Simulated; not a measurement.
# PSm, r2SCAN: a self-consistent calculation at fixed positions

Program: an electronic-structure code (development build), plane waves with its own PAW datasets. The cell is a known structure type with other elements put in, then strained and with its atoms displaced. It was generated, and needn't be a real material.

## Input

Lengths are in Å, energies in eV and positions fractional. Keys for the starting density, mixing and convergence are left out.

```yaml
crystal:
  lattice:
    - [-0.011775, 3.079951, 3.116648]
    - [3.065221, 0.002407, 3.102467]
    - [3.06091, 3.061459, 0.006718]
  atoms:
    - { symbol: P, position: [0.480383, 0.519054, 0.520785] }
    - { symbol: Sm, position: [0.039084, 0.99196, 0.996291] }
kpoints:
  mp_grid: { grid: [5, 5, 5], shift: [0.5, 0.0, 0.0] }
magnetization:
  spin_polarized: false
scf:
  occupations: { method: fermi_dirac, width: 0.0338 }
  lower_state_search: standard
hamiltonian:
  pseudopotentials: { kind: paw }
  xc: r2scan
basis:
  ecutwfc: 500
```

## Result

- Free energy: -9015.0755 eV per cell, -4507.5377 eV per atom (its zero depends on the PAW datasets)
- Energy extrapolated to zero smearing: -9015.0605 eV per cell
- Valence electrons: 21
- k-points at the start of the run: 63
- Spin: not polarised

Electrons near each atom are the smooth valence density's integral over a sphere (radii in Å: P 1.39, Sm 1.40). The spheres may overlap, only waves up to 11 Å⁻¹ are summed, and the values aren't ionic charges.

| Atom | Electrons |
|---|---|
| P 1 | 4.41 |
| Sm 2 | 13.53 |

Long-wave Fourier components of the smooth valence density, as the integral over the cell of the density times exp(-iG·r), in electrons:

| h k l | d, Å | Re | Im |
|---|---|---|---|
| 1 0 0 | 3.575 | 7.19 | -2.78 |
| 1 1 1 | 3.557 | 7.30 | -1.38 |
| 0 1 0 | 3.554 | 7.43 | 0.82 |
| 0 0 1 | 3.547 | 7.44 | 0.57 |
| 1 1 0 | 3.106 | 10.7 | -1.71 |
| 1 0 1 | 3.069 | 10.5 | -1.94 |
| 0 1 1 | 3.069 | 10.6 | 0.16 |
| 2 1 1 | 2.191 | 5.95 | -2.41 |
| 1 0 -1 | 2.186 | 6.20 | -1.44 |
| 1 2 1 | 2.180 | 6.35 | -0.84 |
| 0 1 -1 | 2.176 | 6.39 | 0.16 |
| 1 -1 0 | 2.176 | 6.10 | -1.60 |
| 1 1 2 | 2.165 | 6.24 | -0.99 |
| 2 1 0 | 1.875 | 4.06 | -1.98 |

This state isn't known to be the ground state. Spin polarisation was switched off, and a magnetic state may lie much lower.
